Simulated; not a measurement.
# O7Cd2V2, r2SCAN: a self-consistent calculation at fixed positions

Program: an electronic-structure code (development build), plane waves with its own PAW datasets. The cell is a known structure type with other elements put in, at an estimated volume. It was generated, and needn't be a real material.

## Input

Lengths are in Å, energies in eV and positions fractional. Keys for the starting density, mixing and convergence are left out.

```yaml
crystal:
  lattice:
    - [3.632315, 4.421926, 0.0]
    - [3.632315, -4.421926, 0.0]
    - [1.653478, 0.0, -5.007873]
  atoms:
    - { symbol: O, position: [0.4091, 0.4091, 0.795] }
    - { symbol: O, position: [0.5909, 0.5909, 0.205] }
    - { symbol: O, position: [0.367, 0.0632, 0.2915] }
    - { symbol: O, position: [0.9368, 0.633, 0.7085] }
    - { symbol: O, position: [0.633, 0.9368, 0.7085] }
    - { symbol: O, position: [0.0632, 0.367, 0.2915] }
    - { symbol: Cd, position: [0.3158, 0.6842, 0.5] }
    - { symbol: Cd, position: [0.6842, 0.3158, 0.5] }
    - { symbol: V, position: [0.2174, 0.2174, 0.0951] }
    - { symbol: V, position: [0.7826, 0.7826, 0.9049] }
    - { symbol: O, position: [0.0, 0.0, 0.0] }
kpoints:
  mp_grid: { grid: [4, 4, 4], shift: [0.5, 0.5, 0.0] }
magnetization:
  spin_polarized: false
scf:
  occupations: { method: fermi_dirac }
  lower_state_search: "off"
hamiltonian:
  pseudopotentials: { kind: paw }
  xc: r2scan
basis:
  ecutwfc: 500
```

## Result

- Free energy: -26355.8300 eV per cell, -2395.9845 eV per atom (its zero depends on the PAW datasets)
- Energy extrapolated to zero smearing: -26355.8300 eV per cell
- Valence electrons: 108
- k-points at the start of the run: 22
- Spin: not polarised

Electrons near each atom are the smooth valence density's integral over a sphere (radii in Å: O 0.95, Cd 1.40, V 1.40). The spheres may overlap, only waves up to 11 Å⁻¹ are summed, and the values aren't ionic charges.

| Atom | Electrons |
|---|---|
| O 1 | 5.74 |
| O 2 | 5.74 |
| O 3 | 5.73 |
| O 4 | 5.73 |
| O 5 | 5.73 |
| O 6 | 5.73 |
| Cd 7 | 18.69 |
| Cd 8 | 18.69 |
| V 9 | 14.44 |
| V 10 | 14.44 |
| O 11 | 5.76 |

Long-wave Fourier components of the smooth valence density, as its integral over the cell times exp(-iG·r), in electrons:

| h k l | d, Å | Re | Im |
|---|---|---|---|
| 0 1 0 | 5.439 | -10.5 | 0.00 |
| 1 0 0 | 5.439 | -10.5 | 0.00 |
| 0 0 1 | 5.008 | -13.5 | 0.00 |
| 1 -1 0 | 4.422 | 7.04 | 0.00 |
| 1 0 1 | 4.244 | 1.35 | 0.00 |
| 0 1 1 | 4.244 | 1.35 | 0.00 |
| 1 1 0 | 3.449 | 4.10 | 0.00 |
| 1 1 1 | 3.378 | -51.9 | 0.00 |
| 1 -1 1 | 3.315 | 42.6 | 0.00 |
| 1 -1 -1 | 3.315 | 42.6 | 0.00 |
| 0 1 -1 | 3.300 | 31.1 | 0.00 |
| 1 0 -1 | 3.300 | 31.1 | 0.00 |
| 0 2 0 | 2.720 | -18.2 | 0.00 |
| 2 0 0 | 2.720 | -18.2 | 0.00 |

This state isn't known to be the ground state.
